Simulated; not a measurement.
# Cr4Ga4, r2SCAN: a self-consistent calculation at fixed positions

Program: an electronic-structure code (development build), plane waves with its own PAW datasets. The cell is a known structure type with other elements put in, at an estimated volume. It was generated, and needn't be a real material.

## Input

Lengths are in Å, energies in eV and positions fractional. Keys for the starting density, mixing and convergence are left out.

```yaml
crystal:
  lattice:
    - [5.915249, 0.0, 0.0]
    - [0.0, 5.343641, 0.0]
    - [0.0, 0.0, 3.116958]
  atoms:
    - { symbol: Cr, position: [0.16, 0.0, 0.25] }
    - { symbol: Cr, position: [0.84, 0.0, 0.75] }
    - { symbol: Cr, position: [0.66, 0.5, 0.75] }
    - { symbol: Cr, position: [0.34, 0.5, 0.25] }
    - { symbol: Ga, position: [0.63, 0.2, 0.25] }
    - { symbol: Ga, position: [0.37, 0.8, 0.75] }
    - { symbol: Ga, position: [0.13, 0.3, 0.75] }
    - { symbol: Ga, position: [0.87, 0.7, 0.25] }
kpoints:
  mp_grid: { grid: [3, 4, 6], shift: [0.5, 0.0, 0.0] }
magnetization:
  spin_polarized: false
scf:
  occupations: { method: fermi_dirac }
  lower_state_search: "off"
hamiltonian:
  pseudopotentials: { kind: paw }
  xc: r2scan
basis:
  ecutwfc: 500
```

## Result

- Free energy: -28683.5131 eV per cell, -3585.4391 eV per atom (its zero depends on the PAW datasets)
- Energy extrapolated to zero smearing: -28683.4150 eV per cell
- Valence electrons: 108
- k-points at the start of the run: 24
- Spin: not polarised

Electrons near each atom are the smooth valence density's integral over a sphere (radii in Å: Cr 1.40, Ga 1.40). The spheres may overlap, only waves up to 11 Å⁻¹ are summed, and the values aren't ionic charges.

| Atom | Electrons |
|---|---|
| Cr 1 | 14.23 |
| Cr 2 | 14.23 |
| Cr 3 | 14.23 |
| Cr 4 | 14.23 |
| Ga 5 | 12.97 |
| Ga 6 | 12.97 |
| Ga 7 | 12.97 |
| Ga 8 | 12.97 |

Long-wave Fourier components of the smooth valence density, as its integral over the cell times exp(-iG·r), in electrons:

| h k l | d, Å | Re | Im |
|---|---|---|---|
| 1 1 0 | 3.965 | 14.9 | 0.00 |
| 1 -1 0 | 3.965 | 14.9 | 0.00 |
| 2 0 0 | 2.958 | -18.3 | 0.00 |
| 1 0 1 | 2.757 | -4.61 | 0.00 |
| 1 0 -1 | 2.757 | 4.61 | 0.00 |
| 0 2 0 | 2.672 | 6.93 | 0.00 |
| 2 1 0 | 2.588 | -31.7 | 0.00 |
| 2 -1 0 | 2.588 | 31.7 | 0.00 |
| 1 1 1 | 2.450 | 20.8 | 0.00 |
| 1 1 -1 | 2.450 | -20.8 | 0.00 |
| 1 -1 1 | 2.450 | -20.8 | 0.00 |
| 1 -1 -1 | 2.450 | 20.8 | 0.00 |
| 1 2 0 | 2.435 | 13.8 | 0.00 |
| 1 -2 0 | 2.435 | -13.8 | 0.00 |

This state isn't known to be the ground state.
